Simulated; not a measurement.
# SnSe4Co2Hg, LDA +U with spin-orbit coupling: a self-consistent calculation at fixed positions

Program: an electronic-structure code (development build), plane waves with its own PAW datasets. The cell is a known structure type with other elements put in, at an estimated volume. It was generated, and needn't be a real material.

## Input

Lengths are in Å, energies in eV and positions fractional. Keys for the starting density, mixing and convergence are left out.

```yaml
crystal:
  lattice:
    - [0.0, 5.764906, 0.0]
    - [5.764906, 0.0, 0.0]
    - [2.882453, 2.882453, -5.64637]
  atoms:
    - { symbol: Sn, position: [0.5, 0.5, 0.0] }
    - { symbol: Se, position: [0.3973, 0.3973, 0.7236] }
    - { symbol: Se, position: [0.6027, 0.1209, 0.2764] }
    - { symbol: Se, position: [0.8791, 0.8791, 0.7236] }
    - { symbol: Se, position: [0.1209, 0.6027, 0.2764] }
    - { symbol: Co, position: [0.75, 0.25, 0.5], spin: 3, spin_axis: [-0.17508, -0.13961, 0.97461] }
    - { symbol: Co, position: [0.25, 0.75, 0.5], spin: 3, spin_axis: [-0.17508, -0.13961, 0.97461] }
    - { symbol: Hg, position: [0.0, 0.0, 0.0] }
kpoints:
  mp_grid: { grid: [4, 4, 3], shift: [0.5, 0.5, 0.0] }
magnetization:
  noncollinear: true
  spin_orbit: true
scf:
  occupations: { method: fermi_dirac }
hamiltonian:
  pseudopotentials: { kind: paw_fr }
  xc: lda
  hubbard:
    projectors: all-electron-ortho-atomic
    sites: [{ species: Co, l: d, u_eff: 4.97 }]
total_charge: -1
basis:
  ecutwfc: 420
```

## Result

- Free energy: -51088.9625 eV per cell, -6386.1203 eV per atom (its zero depends on the PAW datasets)
- Energy extrapolated to zero smearing: -51088.9356 eV per cell
- Valence electrons: 133
- k-points at the start of the run: 48
- Spin: spinor wavefunctions
- Total spin moment of the cell: about (-3.6, 0.0, 0.1) μB

Electrons near each atom are the smooth valence density's integral over a sphere (radii in Å: Sn 1.40, Se 1.40, Co 1.39, Hg 1.40). The spheres may overlap, only waves up to 11 Å⁻¹ are summed, and the values aren't ionic charges. The spin moments are the program's own, under a smooth weight round each atom that overlaps its neighbours', so an atom can show some of a neighbour's spin and they needn't add up to the total.

| Atom | Electrons | Spin moment (x, y, z), μB |
|---|---|---|
| Sn 1 | 12.53 | 0.01, 0.00, 0.00 |
| Se 2 | 15.25 | -0.02, 0.00, 0.00 |
| Se 3 | 15.25 | -0.02, 0.00, 0.00 |
| Se 4 | 15.25 | -0.02, 0.00, 0.00 |
| Se 5 | 15.25 | -0.02, 0.00, 0.00 |
| Co 6 | 16.63 | -1.66, 0.48, 0.04 |
| Co 7 | 16.62 | -1.67, -0.47, 0.03 |
| Hg 8 | 18.74 | 0.00, 0.00, 0.00 |

Eigenvalues of the Hubbard occupation matrices (spin and orbital together):

- Co 6 3d: 0.07 0.08 0.94 0.95 0.96 0.97 0.97 0.98 0.98 0.98
- Co 7 3d: 0.07 0.08 0.94 0.95 0.96 0.97 0.97 0.98 0.98 0.98

Long-wave Fourier components of the smooth valence density, as its integral over the cell times exp(-iG·r), in electrons:

| h k l | d, Å | Re | Im |
|---|---|---|---|
| 0 0 1 | 5.646 | -11.4 | 0.00 |
| 0 1 0 | 5.135 | 3.56 | 0.00 |
| 0 1 1 | 5.135 | 3.56 | 0.00 |
| 1 0 0 | 5.135 | 3.49 | 0.00 |
| 1 0 1 | 5.135 | 3.49 | 0.00 |
| 1 1 1 | 4.076 | -3.13 | 0.00 |
| 1 -1 0 | 4.076 | -3.13 | 0.00 |
| 1 1 0 | 3.305 | 48.6 | 45.4 |
| 1 1 2 | 3.305 | 48.6 | -45.4 |
| 1 -1 1 | 3.305 | 48.6 | 45.4 |
| 1 -1 -1 | 3.305 | 48.6 | -45.4 |
| 0 1 2 | 3.152 | 6.69 | 0.00 |
| 0 1 -1 | 3.152 | 6.69 | 0.00 |
| 1 0 2 | 3.152 | 6.86 | 0.00 |

This state isn't known to be the ground state.
